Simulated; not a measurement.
# Cl2S2Hg2, PBEsol: a self-consistent calculation at fixed positions

Program: an electronic-structure code (development build), plane waves with its own PAW datasets. The cell is a known structure type with other elements put in, then strained and with its atoms displaced. It was generated, and needn't be a real material.

## Input

Lengths are in Å, energies in eV and positions fractional. Keys for the starting density, mixing and convergence are left out.

```yaml
crystal:
  lattice:
    - [4.245, 0.010908, -0.057193]
    - [0.010908, 4.24138, 0.033349]
    - [-0.096941, 0.056526, 7.256268]
  atoms:
    - { symbol: Cl, position: [0.999538, 0.502249, 0.650056] }
    - { symbol: Cl, position: [0.521305, 0.971654, 0.369082] }
    - { symbol: S, position: [0.997256, 0.978181, 0.002905] }
    - { symbol: S, position: [0.497839, 0.466311, 0.000581] }
    - { symbol: Hg, position: [0.002577, 0.527972, 0.177621] }
    - { symbol: Hg, position: [0.519466, 0.990208, 0.833868] }
kpoints:
  mp_grid: { grid: [4, 4, 3], shift: [0.5, 0.5, 0.5] }
magnetization:
  spin_polarized: false
scf:
  occupations: { method: fermi_dirac }
  lower_state_search: "off"
hamiltonian:
  pseudopotentials: { kind: paw }
  xc: pbesol
basis:
  ecutwfc: 420
```

## Result

- Free energy: -31225.1139 eV per cell, -5204.1857 eV per atom (its zero depends on the PAW datasets)
- Energy extrapolated to zero smearing: -31225.0576 eV per cell
- Valence electrons: 66
- k-points at the start of the run: 24
- Spin: not polarised

Electrons near each atom are the smooth valence density's integral over a sphere (radii in Å: Cl 1.28, S 1.32, Hg 1.40). The spheres may overlap, only waves up to 11 Å⁻¹ are summed, and the values aren't ionic charges.

| Atom | Electrons |
|---|---|
| Cl 1 | 6.06 |
| Cl 2 | 6.06 |
| S 3 | 5.47 |
| S 4 | 5.38 |
| Hg 5 | 18.66 |
| Hg 6 | 18.69 |

Long-wave Fourier components of the smooth valence density, as its integral over the cell times exp(-iG·r), in electrons:

| h k l | d, Å | Re | Im |
|---|---|---|---|
| 0 0 1 | 7.254 | 19.4 | -0.25 |
| 1 0 0 | 4.244 | 0.16 | 2.34 |
| 0 1 0 | 4.241 | 0.18 | 4.33 |
| 1 0 -1 | 3.707 | 0.82 | 18.7 |
| 0 1 1 | 3.687 | 2.69 | 18.8 |
| 0 1 -1 | 3.636 | -1.34 | -17.2 |
| 0 0 2 | 3.627 | -10.7 | 1.18 |
| 1 0 1 | 3.621 | -1.74 | -17.7 |
| 1 1 0 | 3.008 | -26.5 | 4.02 |
| 1 -1 0 | 2.992 | -26.1 | 0.47 |
| 1 -1 -1 | 2.796 | 0.13 | -1.11 |
| 1 0 -2 | 2.795 | -0.39 | 24.9 |
| 1 1 -1 | 2.786 | -3.94 | 2.33 |
| 0 1 2 | 2.778 | 2.51 | 23.3 |

This state isn't known to be the ground state.
